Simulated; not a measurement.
# Pt3Tb3Ga9, PBE: a self-consistent calculation at fixed positions

Program: an electronic-structure code (development build), plane waves with its own PAW datasets. The cell is a known structure type with other elements put in, then strained and with its atoms displaced. It was generated, and needn't be a real material.

## Input

Lengths are in Å, energies in eV and positions fractional. Keys for the starting density, mixing and convergence are left out.

```yaml
crystal:
  lattice:
    - [6.327918, -0.037759, 0.06594]
    - [-0.037759, 6.2713, 0.004796]
    - [0.06594, 0.004796, 6.417146]
  atoms:
    - { symbol: Pt, position: [0.003644, 0.481687, 0.522656] }
    - { symbol: Pt, position: [0.505841, 0.019556, 0.504933] }
    - { symbol: Pt, position: [0.525762, 0.507243, 0.966935] }
    - { symbol: Tb, position: [0.511169, 0.972633, 0.043447] }
    - { symbol: Tb, position: [0.946589, 0.507651, 0.006577] }
    - { symbol: Tb, position: [0.995238, 0.976008, 0.522747] }
    - { symbol: Ga, position: [0.989393, 0.999165, 0.013796] }
    - { symbol: Ga, position: [0.287088, 0.274761, 0.276956] }
    - { symbol: Ga, position: [0.722769, 0.267549, 0.262109] }
    - { symbol: Ga, position: [0.711547, 0.708862, 0.29755] }
    - { symbol: Ga, position: [0.286354, 0.725912, 0.314466] }
    - { symbol: Ga, position: [0.285963, 0.710087, 0.687178] }
    - { symbol: Ga, position: [0.689, 0.693492, 0.711482] }
    - { symbol: Ga, position: [0.690036, 0.294286, 0.69035] }
    - { symbol: Ga, position: [0.290633, 0.334978, 0.723981] }
kpoints:
  mp_grid: { grid: [3, 3, 3], shift: [0.0, 0.5, 0.0] }
magnetization:
  spin_polarized: false
scf:
  occupations: { method: fermi_dirac }
  lower_state_search: "off"
hamiltonian:
  pseudopotentials: { kind: paw }
  xc: pbe
basis:
  ecutwfc: 420
```

## Result

- Free energy: -101438.9961 eV per cell, -6762.5997 eV per atom (its zero depends on the PAW datasets)
- Energy extrapolated to zero smearing: -101437.8065 eV per cell
- Valence electrons: 228
- k-points at the start of the run: 14
- Spin: not polarised

Electrons near each atom are the smooth valence density's integral over a sphere (radii in Å: Pt 1.40, Tb 1.40, Ga 1.40). The spheres may overlap, only waves up to 11 Å⁻¹ are summed, and the values aren't ionic charges.

| Atom | Electrons |
|---|---|
| Pt 1 | 17.25 |
| Pt 2 | 17.27 |
| Pt 3 | 17.38 |
| Tb 4 | 17.16 |
| Tb 5 | 17.21 |
| Tb 6 | 17.07 |
| Ga 7 | 11.87 |
| Ga 8 | 12.11 |
| Ga 9 | 12.33 |
| Ga 10 | 12.33 |
| Ga 11 | 12.32 |
| Ga 12 | 12.50 |
| Ga 13 | 12.70 |
| Ga 14 | 12.61 |
| Ga 15 | 12.45 |

Long-wave Fourier components of the smooth valence density, as its integral over the cell times exp(-iG·r), in electrons:

| h k l | d, Å | Re | Im |
|---|---|---|---|
| 0 0 1 | 6.416 | -12.7 | 1.67 |
| 1 0 0 | 6.327 | -12.7 | 9.89 |
| 0 1 0 | 6.271 | -12.0 | 3.87 |
| 1 0 1 | 4.552 | -10.2 | 9.80 |
| 0 1 1 | 4.489 | -14.3 | -14.8 |
| 0 1 -1 | 4.481 | -11.3 | 13.2 |
| 1 -1 0 | 4.481 | -12.7 | -2.44 |
| 1 0 -1 | 4.459 | -13.3 | 10.2 |
| 1 1 0 | 4.427 | -9.82 | -3.77 |
| 1 -1 1 | 3.697 | 10.9 | 4.97 |
| 1 1 1 | 3.671 | 0.80 | -0.92 |
| 1 -1 -1 | 3.651 | 12.5 | -10.8 |
| 1 1 -1 | 3.618 | 6.25 | -17.4 |
| 0 0 2 | 3.208 | 13.4 | -15.7 |

This state isn't known to be the ground state.
